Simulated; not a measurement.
# I6B2, PBE: a self-consistent calculation at fixed positions

Program: an electronic-structure code (development build), plane waves with its own PAW datasets. The cell is a known structure type with other elements put in, at an estimated volume. It was generated, and needn't be a real material.

## Input

Lengths are in Å, energies in eV and positions fractional. Keys for the starting density, mixing and convergence are left out.

```yaml
crystal:
  lattice:
    - [3.518965, 6.095021, 0.0]
    - [-3.518965, 6.095021, 0.0]
    - [0.0, 0.0, 7.581981]
  atoms:
    - { symbol: I, position: [0.0455, 0.3308, 0.25], spin: 0.125 }
    - { symbol: I, position: [0.6692, 0.3763, 0.75], spin: 0.125 }
    - { symbol: I, position: [0.6237, 0.0455, 0.25], spin: 0.125 }
    - { symbol: I, position: [0.9545, 0.6692, 0.75], spin: 0.125 }
    - { symbol: I, position: [0.3308, 0.6237, 0.25], spin: 0.125 }
    - { symbol: I, position: [0.3763, 0.9545, 0.75], spin: 0.125 }
    - { symbol: B, position: [0.3333, 0.3334, 0.25], spin: 0.125 }
    - { symbol: B, position: [0.6666, 0.6667, 0.75], spin: 0.125 }
kpoints:
  mp_grid: { grid: [3, 3, 3], shift: [0.0, 0.0, 0.0] }
magnetization:
  spin_polarized: true
scf:
  occupations: { method: fermi_dirac, width: 0.0807 }
hamiltonian:
  pseudopotentials: { kind: paw }
  xc: pbe
basis:
  ecutwfc: 420
total_charge: 1.0
```

## Result

- Free energy: -45392.1884 eV per cell, -5674.0235 eV per atom (its zero depends on the PAW datasets)
- Energy extrapolated to zero smearing: -45392.1198 eV per cell
- Valence electrons: 107
- k-points at the start of the run: 10
- Spin: collinear, with every site's spin moment under 0.01 μB

Electrons near each atom are the smooth valence density's integral over a sphere (radii in Å: I 1.40, B 1.15). The spheres may overlap, only waves up to 11 Å⁻¹ are summed, and the values aren't ionic charges.

| Atom | Electrons |
|---|---|
| I 1 | 15.14 |
| I 2 | 15.14 |
| I 3 | 15.14 |
| I 4 | 15.14 |
| I 5 | 15.14 |
| I 6 | 15.14 |
| B 7 | 3.12 |
| B 8 | 3.12 |

Long-wave Fourier components of the smooth valence density, as its integral over the cell times exp(-iG·r), in electrons:

| h k l | d, Å | Re | Im |
|---|---|---|---|
| 0 1 0 | 6.095 | -9.41 | 0.00 |
| 1 0 0 | 6.095 | -9.41 | 0.00 |
| 1 1 0 | 6.095 | -9.41 | 0.00 |
| 0 1 1 | 4.750 | -15.9 | 0.00 |
| 0 1 -1 | 4.750 | 15.9 | 0.00 |
| 1 0 1 | 4.750 | -15.9 | 0.00 |
| 1 0 -1 | 4.750 | 15.9 | 0.00 |
| 1 1 1 | 4.750 | 15.9 | 0.00 |
| 1 1 -1 | 4.750 | -15.9 | 0.00 |
| 0 0 2 | 3.791 | -75.0 | 0.00 |
| 1 -1 0 | 3.519 | -27.9 | 0.00 |
| 1 2 0 | 3.519 | -27.9 | 0.00 |
| 2 1 0 | 3.519 | -27.9 | 0.00 |
| 0 1 2 | 3.219 | 6.63 | 0.00 |

This state isn't known to be the ground state.
